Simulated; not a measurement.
# Ir2Co2Cr2, PBEsol: a self-consistent calculation at fixed positions

Program: an electronic-structure code (development build), plane waves with its own PAW datasets. The cell is a known structure type with other elements put in, at an estimated volume. It was generated, and needn't be a real material.

## Input

Lengths are in Å, energies in eV and positions fractional. Keys for the starting density, mixing and convergence are left out.

```yaml
crystal:
  lattice:
    - [4.012036, 0.0, 0.0]
    - [-2.006018, 3.474529, 0.0]
    - [0.0, 0.0, 5.044458]
  atoms:
    - { symbol: Ir, position: [0.3333, 0.6667, 0.75] }
    - { symbol: Ir, position: [0.6666, 0.3333, 0.25] }
    - { symbol: Co, position: [0.3333, 0.6667, 0.25] }
    - { symbol: Co, position: [0.6666, 0.3333, 0.75] }
    - { symbol: Cr, position: [0.0, 0.0, 0.0] }
    - { symbol: Cr, position: [0.0, 0.0, 0.5] }
kpoints:
  mp_grid: { grid: [5, 5, 4], shift: [0.0, 0.0, 0.5] }
magnetization:
  spin_polarized: false
scf:
  occupations: { method: gaussian, width: 0.1692 }
  lower_state_search: "off"
hamiltonian:
  pseudopotentials: { kind: paw }
  xc: pbesol
basis:
  ecutwfc: 420
```

## Result

- Free energy: -40482.0507 eV per cell, -6747.0084 eV per atom (its zero depends on the PAW datasets)
- Energy extrapolated to zero smearing: -40481.9951 eV per cell
- Valence electrons: 96
- k-points at the start of the run: 18
- Spin: not polarised

Electrons near each atom are the smooth valence density's integral over a sphere (radii in Å: Ir 1.40, Co 1.39, Cr 1.40). The spheres may overlap, only waves up to 11 Å⁻¹ are summed, and the values aren't ionic charges.

| Atom | Electrons |
|---|---|
| Ir 1 | 16.40 |
| Ir 2 | 16.40 |
| Co 3 | 17.62 |
| Co 4 | 17.62 |
| Cr 5 | 13.96 |
| Cr 6 | 13.96 |

Long-wave Fourier components of the smooth valence density, as its integral over the cell times exp(-iG·r), in electrons:

| h k l | d, Å | Re | Im |
|---|---|---|---|
| 0 1 0 | 3.474 | -4.22 | 0.00 |
| 1 0 0 | 3.474 | -4.23 | -0.01 |
| 1 -1 0 | 3.474 | -4.23 | -0.01 |
| 0 1 1 | 2.861 | 4.93 | 0.00 |
| 0 1 -1 | 2.861 | -4.93 | 0.00 |
| 1 0 1 | 2.861 | -4.93 | 0.00 |
| 1 0 -1 | 2.861 | 4.93 | 0.00 |
| 1 -1 1 | 2.861 | 4.93 | 0.00 |
| 1 -1 -1 | 2.861 | -4.93 | 0.00 |
| 0 0 2 | 2.522 | -22.5 | 0.00 |
| 0 1 2 | 2.041 | 28.8 | 0.00 |
| 0 1 -2 | 2.041 | 28.8 | 0.00 |
| 1 0 2 | 2.041 | 28.8 | 0.00 |
| 1 0 -2 | 2.041 | 28.8 | 0.00 |

This state isn't known to be the ground state.
